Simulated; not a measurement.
# Ge2O6Li4, a composed functional: a self-consistent calculation at fixed positions

Program: an electronic-structure code (development build), plane waves with its own PAW datasets. The cell is a slab in vacuum. It was generated, and needn't be a real material.

## Input

Lengths are in Å, energies in eV and positions fractional. Keys for the starting density, mixing and convergence are left out.

```yaml
crystal:
  lattice:
    - [4.703813, 0.0, 0.0]
    - [-0.117787, -5.306433, 0.0]
    - [0.0, 0.0, 13.603419]
  atoms:
    - { symbol: Ge, position: [0.500365, 0.578228, 0.288743] }
    - { symbol: Ge, position: [0.027468, 0.741094, 0.170053] }
    - { symbol: O, position: [0.151231, 0.587807, 0.277491] }
    - { symbol: O, position: [0.640736, 0.714312, 0.177961] }
    - { symbol: Li, position: [0.996156, 0.251445, 0.063983] }
    - { symbol: Li, position: [0.497236, 0.580689, 0.04758] }
    - { symbol: Li, position: [0.019063, 0.239473, 0.280826] }
    - { symbol: Li, position: [0.482671, 0.095754, 0.185116] }
    - { symbol: O, position: [0.583709, 0.245887, 0.058347] }
    - { symbol: O, position: [0.104823, 0.597675, 0.066321] }
    - { symbol: O, position: [0.6341, 0.296954, 0.291021] }
    - { symbol: O, position: [0.108459, 0.047325, 0.170027] }
kpoints:
  mp_grid: { grid: [4, 4, 1], shift: [0.0, 0.0, 0.0] }
magnetization:
  spin_polarized: false
scf:
  occupations: { method: fermi_dirac }
  lower_state_search: "off"
hamiltonian:
  pseudopotentials: { kind: paw }
  xc: { exchange: r2scan, correlation: pbe }
basis:
  ecutwfc: 500
```

## Result

- Free energy: -12839.2384 eV per cell, -1069.9365 eV per atom (its zero depends on the PAW datasets)
- Energy extrapolated to zero smearing: -12839.1221 eV per cell
- Valence electrons: 76
- k-points at the start of the run: 10
- Spin: not polarised

Electrons near each atom are the smooth valence density's integral over a sphere (radii in Å: Ge 1.40, O 0.95, Li 1.40). The spheres may overlap, only waves up to 11 Å⁻¹ are summed, and the values aren't ionic charges.

| Atom | Electrons |
|---|---|
| Ge 1 | 15.10 |
| Ge 2 | 15.51 |
| O 3 | 5.98 |
| O 4 | 5.83 |
| Li 5 | 3.55 |
| Li 6 | 3.60 |
| Li 7 | 3.70 |
| Li 8 | 3.95 |
| O 9 | 5.52 |
| O 10 | 5.86 |
| O 11 | 5.86 |
| O 12 | 5.92 |

Long-wave Fourier components of the smooth valence density, as its integral over the cell times exp(-iG·r), in electrons:

| h k l | d, Å | Re | Im |
|---|---|---|---|
| 0 0 1 | 13.603 | 23.3 | -59.3 |
| 0 0 2 | 6.802 | -26.9 | -21.9 |
| 0 1 0 | 5.306 | -17.8 | 11.3 |
| 0 1 1 | 4.944 | 11.9 | 16.8 |
| 0 1 -1 | 4.944 | -11.6 | -10.5 |
| 1 0 0 | 4.703 | -0.40 | -2.52 |
| 0 0 3 | 4.535 | -2.46 | 7.81 |
| 1 0 1 | 4.445 | 5.08 | -0.98 |
| 1 0 -1 | 4.445 | 9.27 | -2.35 |
| 0 1 2 | 4.184 | 15.3 | -17.4 |
| 0 1 -2 | 4.184 | -2.04 | -3.89 |
| 1 0 2 | 3.868 | 0.00 | -12.5 |
| 1 0 -2 | 3.868 | 5.02 | 14.5 |
| 1 -1 0 | 3.559 | 1.28 | -7.76 |

This state isn't known to be the ground state.
